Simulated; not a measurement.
# Bi2Au2S2, PBE: a self-consistent calculation at fixed positions

Program: an electronic-structure code (development build), plane waves with its own PAW datasets. The cell is a known structure type with other elements put in, then strained and with its atoms displaced. It was generated, and needn't be a real material.

## Input

Lengths are in Å, energies in eV and positions fractional. Keys for the starting density, mixing and convergence are left out.

```yaml
crystal:
  lattice:
    - [3.060866, 3.886656, -0.119205]
    - [3.153417, -3.962336, -0.036281]
    - [0.154479, 0.067368, -6.127467]
  atoms:
    - { symbol: Bi, position: [0.387891, 0.621727, 0.75968] }
    - { symbol: Bi, position: [0.623496, 0.380306, 0.257949] }
    - { symbol: Au, position: [0.00313, 0.986443, 0.998264] }
    - { symbol: Au, position: [0.988821, 0.999806, 0.509922] }
    - { symbol: S, position: [0.807679, 0.20514, 0.763095] }
    - { symbol: S, position: [0.203643, 0.801767, 0.250378] }
kpoints:
  mp_grid: { grid: [4, 4, 3], shift: [0.0, 0.5, 0.0] }
magnetization:
  spin_polarized: false
scf:
  occupations: { method: fermi_dirac }
  lower_state_search: "off"
hamiltonian:
  pseudopotentials: { kind: paw }
  xc: pbe
basis:
  ecutwfc: 420
```

## Result

- Free energy: -52894.6263 eV per cell, -8815.7710 eV per atom (its zero depends on the PAW datasets)
- Energy extrapolated to zero smearing: -52894.5776 eV per cell
- Valence electrons: 80
- k-points at the start of the run: 24
- Spin: not polarised

Electrons near each atom are the smooth valence density's integral over a sphere (radii in Å: Bi 1.40, Au 1.40, S 1.32). The spheres may overlap, only waves up to 11 Å⁻¹ are summed, and the values aren't ionic charges.

| Atom | Electrons |
|---|---|
| Bi 1 | 12.60 |
| Bi 2 | 12.59 |
| Au 3 | 18.17 |
| Au 4 | 18.15 |
| S 5 | 5.71 |
| S 6 | 5.61 |

Long-wave Fourier components of the smooth valence density, as its integral over the cell times exp(-iG·r), in electrons:

| h k l | d, Å | Re | Im |
|---|---|---|---|
| 0 0 1 | 6.121 | 0.56 | 1.20 |
| 0 1 0 | 4.928 | 17.3 | 1.40 |
| 1 0 0 | 4.810 | 17.1 | 1.28 |
| 1 -1 0 | 3.923 | 23.6 | -0.46 |
| 0 1 1 | 3.888 | -6.61 | 2.59 |
| 1 0 1 | 3.883 | 6.36 | -0.91 |
| 0 1 -1 | 3.790 | 6.51 | 0.66 |
| 1 0 -1 | 3.688 | -6.13 | -2.42 |
| 1 -1 1 | 3.337 | -20.9 | 0.38 |
| 1 -1 -1 | 3.269 | 20.2 | -2.57 |
| 1 1 0 | 3.103 | 45.7 | 0.65 |
| 0 0 2 | 3.060 | 2.57 | 0.99 |
| 1 1 1 | 2.826 | 0.61 | 0.69 |
| 1 1 -1 | 2.713 | -0.03 | -0.84 |

This state isn't known to be the ground state.
